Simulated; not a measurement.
# AuCl2, r2SCAN: a self-consistent calculation at fixed positions

Program: an electronic-structure code (development build), plane waves with its own PAW datasets. The system is an isolated atom, molecule or cluster in a periodic box.

## Input

Lengths are in Å, energies in eV and positions fractional. Keys for the starting density, mixing and convergence are left out.

```yaml
crystal:
  lattice:
    - [13.870905, 0.0, 0.0]
    - [0.0, 13.136365, 0.0]
    - [0.0, 0.0, 14.491216]
  atoms:
    - { symbol: Au, position: [0.503086662, 0.508310802, 0.491661723] }
    - { symbol: Cl, position: [0.409319036, 0.567793239, 0.608202263] }
    - { symbol: Cl, position: [0.590680964, 0.432206761, 0.391797737] }
kpoints:
  mp_grid: { grid: [1, 1, 1], shift: [0.0, 0.0, 0.0] }
magnetization:
  spin_polarized: true
scf:
  occupations: { method: fermi_dirac }
hamiltonian:
  pseudopotentials: { kind: paw }
  xc: r2scan
basis:
  ecutwfc: 500
```

## Result

- Free energy: -15330.3787 eV per cell, -5110.1262 eV per atom (its zero depends on the PAW datasets)
- Energy extrapolated to zero smearing: -15330.3084 eV per cell
- Valence electrons: 33
- k-points at the start of the run: 1
- Spin: collinear
- Total spin moment of the cell: about 1.0 μB

Electrons near each atom are the smooth valence density's integral over a sphere (radii in Å: Au 1.40, Cl 1.28). The spheres may overlap, only waves up to 11 Å⁻¹ are summed, and the values aren't ionic charges. The spin moments are the program's own, from other spheres that don't overlap.

| Atom | Electrons | Spin moment, μB |
|---|---|---|
| Au 1 | 17.91 | 0.30 |
| Cl 2 | 6.15 | 0.23 |
| Cl 3 | 6.27 | 0.21 |

Long-wave Fourier components of the smooth valence density, as its integral over the cell times exp(-iG·r), in electrons:

| h k l | d, Å | Re | Im |
|---|---|---|---|
| 0 0 1 | 14.491 | -29.0 | -0.94 |
| 1 0 0 | 13.871 | -29.9 | 0.34 |
| 0 1 0 | 13.136 | -30.7 | 0.97 |
| 1 0 1 | 10.020 | 31.1 | 0.59 |
| 1 0 -1 | 10.020 | 22.1 | -1.26 |
| 0 1 1 | 9.733 | 23.8 | -0.02 |
| 0 1 -1 | 9.733 | 30.6 | -1.86 |
| 1 1 0 | 9.538 | 30.8 | -1.27 |
| 1 -1 0 | 9.538 | 25.0 | 0.60 |
| 1 1 1 | 7.967 | -28.4 | 0.35 |
| 1 1 -1 | 7.967 | -26.0 | 2.14 |
| 1 -1 1 | 7.967 | -29.5 | -1.49 |
| 1 -1 -1 | 7.967 | -16.1 | 0.32 |
| 0 0 2 | 7.246 | 19.7 | 1.78 |

This state isn't known to be the ground state.
